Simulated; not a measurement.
# Ga4Li4S8, r2SCAN: a self-consistent calculation at fixed positions

Program: an electronic-structure code (development build), plane waves with its own PAW datasets. The cell matches entry 1531588 of the Crystallography Open Database, at 1.022 times its volume per atom.

## Input

Lengths are in Å, energies in eV and positions fractional. Keys for the starting density, mixing and convergence are left out.

```yaml
crystal:
  lattice:
    - [6.56089457, 0.0, 0.0]
    - [0.0, 7.92035649, 0.0]
    - [0.0, 0.0, 6.26293308]
  atoms:
    - { symbol: Ga, position: [0.07347, 0.87402, 0.62281] }
    - { symbol: Ga, position: [0.92653, 0.12598, 0.12281] }
    - { symbol: Ga, position: [0.42653, 0.37402, 0.12281] }
    - { symbol: Ga, position: [0.57347, 0.62598, 0.62281] }
    - { symbol: Li, position: [0.417, 0.877, 0.116] }
    - { symbol: Li, position: [0.583, 0.123, 0.616] }
    - { symbol: Li, position: [0.083, 0.377, 0.616] }
    - { symbol: Li, position: [0.917, 0.623, 0.116] }
    - { symbol: S, position: [0.0662, 0.8836, 0.9894] }
    - { symbol: S, position: [0.9338, 0.1164, 0.4894] }
    - { symbol: S, position: [0.4338, 0.3836, 0.4894] }
    - { symbol: S, position: [0.5662, 0.6164, 0.9894] }
    - { symbol: S, position: [0.9056, 0.6367, 0.508] }
    - { symbol: S, position: [0.0944, 0.3633, 0.008] }
    - { symbol: S, position: [0.5944, 0.1367, 0.008] }
    - { symbol: S, position: [0.4056, 0.8633, 0.508] }
kpoints:
  mp_grid: { grid: [3, 3, 3], shift: [0.0, 0.5, 0.0] }
magnetization:
  spin_polarized: false
scf:
  occupations: { method: methfessel_paxton, width: 0.0644 }
  lower_state_search: "off"
hamiltonian:
  pseudopotentials: { kind: paw }
  xc: r2scan
basis:
  ecutwfc: 500
```

## Result

- Free energy: -23247.2150 eV per cell, -1452.9509 eV per atom (its zero depends on the PAW datasets)
- Energy extrapolated to zero smearing: -23247.2150 eV per cell
- Valence electrons: 112
- k-points at the start of the run: 8
- Spin: not polarised

Electrons near each atom are the smooth valence density's integral over a sphere (radii in Å: Ga 1.40, Li 1.40, S 1.32). The spheres may overlap, only waves up to 11 Å⁻¹ are summed, and the values aren't ionic charges.

| Atom | Electrons |
|---|---|
| Ga 1 | 12.27 |
| Ga 2 | 12.27 |
| Ga 3 | 12.27 |
| Ga 4 | 12.27 |
| Li 5 | 2.83 |
| Li 6 | 2.83 |
| Li 7 | 2.83 |
| Li 8 | 2.83 |
| S 9 | 5.43 |
| S 10 | 5.43 |
| S 11 | 5.43 |
| S 12 | 5.43 |
| S 13 | 5.42 |
| S 14 | 5.42 |
| S 15 | 5.42 |
| S 16 | 5.42 |

Long-wave Fourier components of the smooth valence density, as its integral over the cell times exp(-iG·r), in electrons:

| h k l | d, Å | Re | Im |
|---|---|---|---|
| 1 1 0 | 5.053 | 24.4 | 0.00 |
| 1 -1 0 | 5.053 | 24.4 | 0.00 |
| 0 1 1 | 4.913 | -18.8 | -19.1 |
| 0 1 -1 | 4.913 | 18.8 | -19.1 |
| 0 2 0 | 3.960 | -0.89 | 0.00 |
| 1 1 1 | 3.932 | 7.50 | 7.77 |
| 1 1 -1 | 3.932 | -7.50 | 7.77 |
| 1 -1 1 | 3.932 | 7.50 | 7.77 |
| 1 -1 -1 | 3.932 | -7.50 | 7.77 |
| 1 2 0 | 3.390 | 33.3 | 0.00 |
| 1 -2 0 | 3.390 | -33.3 | 0.00 |
| 2 0 0 | 3.280 | 39.4 | 0.00 |
| 0 0 2 | 3.131 | 24.7 | -43.9 |
| 2 1 0 | 3.031 | 13.5 | 0.00 |

This state isn't known to be the ground state.
